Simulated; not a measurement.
# F6CoCs2, a composed functional: a self-consistent calculation at fixed positions

Program: an electronic-structure code (development build), plane waves with its own PAW datasets. The cell is a slab in vacuum. It was generated, and needn't be a real material.

## Input

Lengths are in Å, energies in eV and positions fractional. Keys for the starting density, mixing and convergence are left out.

```yaml
crystal:
  lattice:
    - [6.223824, 0.0, 0.0]
    - [-3.121792, -5.318395, 0.0]
    - [0.0, 0.0, 15.415959]
  atoms:
    - { symbol: F, position: [0.10138, 0.334402, 0.09486] }
    - { symbol: F, position: [0.966247, 0.016173, 0.243015] }
    - { symbol: F, position: [0.51683, 0.041864, 0.23368] }
    - { symbol: F, position: [0.693664, 0.29047, 0.107898] }
    - { symbol: F, position: [0.934282, 0.418555, 0.228449] }
    - { symbol: F, position: [0.712879, 0.902596, 0.105454] }
    - { symbol: Co, position: [0.880649, 0.220481, 0.16321] }
    - { symbol: Cs, position: [0.49085, 0.492708, 0.259429] }
    - { symbol: Cs, position: [0.209779, 0.854629, 0.087323] }
kpoints:
  mp_grid: { grid: [4, 4, 1], shift: [0.0, 0.5, 0.0] }
magnetization:
  spin_polarized: false
scf:
  occupations: { method: fermi_dirac, width: 0.1288 }
  lower_state_search: "off"
hamiltonian:
  pseudopotentials: { kind: paw }
  xc: { exchange: r2scan, correlation: pbe }
basis:
  ecutwfc: 500
```

## Result

- Free energy: -21361.7974 eV per cell, -2373.5330 eV per atom (its zero depends on the PAW datasets)
- Energy extrapolated to zero smearing: -21361.6432 eV per cell
- Valence electrons: 77
- k-points at the start of the run: 8
- Spin: not polarised

Electrons near each atom are the smooth valence density's integral over a sphere (radii in Å: F 0.96, Co 1.39, Cs 1.40). The spheres may overlap, only waves up to 11 Å⁻¹ are summed, and the values aren't ionic charges.

| Atom | Electrons |
|---|---|
| F 1 | 6.88 |
| F 2 | 6.68 |
| F 3 | 6.68 |
| F 4 | 6.82 |
| F 5 | 7.02 |
| F 6 | 6.71 |
| Co 7 | 20.49 |
| Cs 8 | 6.69 |
| Cs 9 | 6.71 |

Long-wave Fourier components of the smooth valence density, as the integral over the cell of the density times exp(-iG·r), in electrons:

| h k l | d, Å | Re | Im |
|---|---|---|---|
| 0 0 1 | 15.416 | 34.1 | -60.7 |
| 0 0 2 | 7.708 | -25.8 | -43.3 |
| 1 -1 0 | 5.376 | -14.6 | 18.4 |
| 1 0 0 | 5.367 | 13.6 | 17.4 |
| 0 1 0 | 5.318 | 8.35 | -23.8 |
| 0 0 3 | 5.139 | -26.4 | -0.44 |
| 1 -1 1 | 5.076 | 4.51 | 20.7 |
| 1 -1 -1 | 5.076 | -25.3 | -1.02 |
| 1 0 1 | 5.069 | 24.4 | -2.90 |
| 1 0 -1 | 5.069 | -6.59 | 18.0 |
| 0 1 1 | 5.028 | -15.3 | -16.9 |
| 0 1 -1 | 5.028 | 25.6 | -4.46 |
| 1 -1 2 | 4.410 | 17.8 | 8.72 |
| 1 -1 -2 | 4.410 | -12.3 | -20.8 |

This state isn't known to be the ground state. Spin polarisation was switched off, and a magnetic state may lie much lower.
